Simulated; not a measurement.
# Rh3HSi, PBE: a self-consistent calculation at fixed positions

Program: an electronic-structure code (development build), plane waves with its own PAW datasets. The cell is a known structure type with other elements put in, then strained and with its atoms displaced. It was generated, and needn't be a real material.

## Input

Lengths are in Å, energies in eV and positions fractional. Keys for the starting density, mixing and convergence are left out.

```yaml
crystal:
  lattice:
    - [3.955233, 0.060318, 0.078244]
    - [0.060318, 3.827213, -0.029429]
    - [0.078244, -0.029429, 3.841763]
  atoms:
    - { symbol: Rh, position: [0.983635, 0.550703, 0.546093] }
    - { symbol: Rh, position: [0.535539, 0.997551, 0.518429] }
    - { symbol: Rh, position: [0.442914, 0.418504, 0.005174] }
    - { symbol: H, position: [0.006297, 0.074776, 0.006031] }
    - { symbol: Si, position: [0.542011, 0.441471, 0.516331] }
kpoints:
  mp_grid: { grid: [5, 5, 5], shift: [0.5, 0.5, 0.5] }
magnetization:
  spin_polarized: false
scf:
  occupations: { method: fermi_dirac }
  lower_state_search: "off"
hamiltonian:
  pseudopotentials: { kind: paw }
  xc: pbe
basis:
  ecutwfc: 420
```

## Result

- Free energy: -19847.6732 eV per cell, -3969.5346 eV per atom (its zero depends on the PAW datasets)
- Energy extrapolated to zero smearing: -19847.6033 eV per cell
- Valence electrons: 56
- k-points at the start of the run: 63
- Spin: not polarised

Electrons near each atom are the smooth valence density's integral over a sphere (radii in Å: Rh 1.40, H 0.66, Si 1.40). The spheres may overlap, only waves up to 11 Å⁻¹ are summed, and the values aren't ionic charges.

| Atom | Electrons |
|---|---|
| Rh 1 | 17.03 |
| Rh 2 | 17.35 |
| Rh 3 | 17.14 |
| H 4 | 0.44 |
| Si 5 | 10.26 |

Long-wave Fourier components of the smooth valence density, as its integral over the cell times exp(-iG·r), in electrons:

| h k l | d, Å | Re | Im |
|---|---|---|---|
| 1 0 0 | 3.951 | -13.0 | 0.21 |
| 0 0 1 | 3.839 | -13.3 | 4.86 |
| 0 1 0 | 3.825 | -11.5 | -3.13 |
| 1 0 1 | 2.811 | -8.50 | -5.24 |
| 1 1 0 | 2.793 | -11.7 | 11.7 |
| 0 1 -1 | 2.732 | -7.09 | -6.36 |
| 1 -1 0 | 2.706 | -7.64 | -3.62 |
| 1 0 -1 | 2.699 | -6.89 | -8.66 |
| 0 1 1 | 2.688 | -8.99 | -8.99 |
| 1 1 1 | 2.277 | 20.0 | -0.69 |
| 1 -1 1 | 2.254 | 23.3 | -2.67 |
| 1 1 -1 | 2.241 | 20.6 | 5.74 |
| 1 -1 -1 | 2.172 | 20.9 | 3.48 |
| 2 0 0 | 1.976 | 17.7 | 2.74 |

This state isn't known to be the ground state.
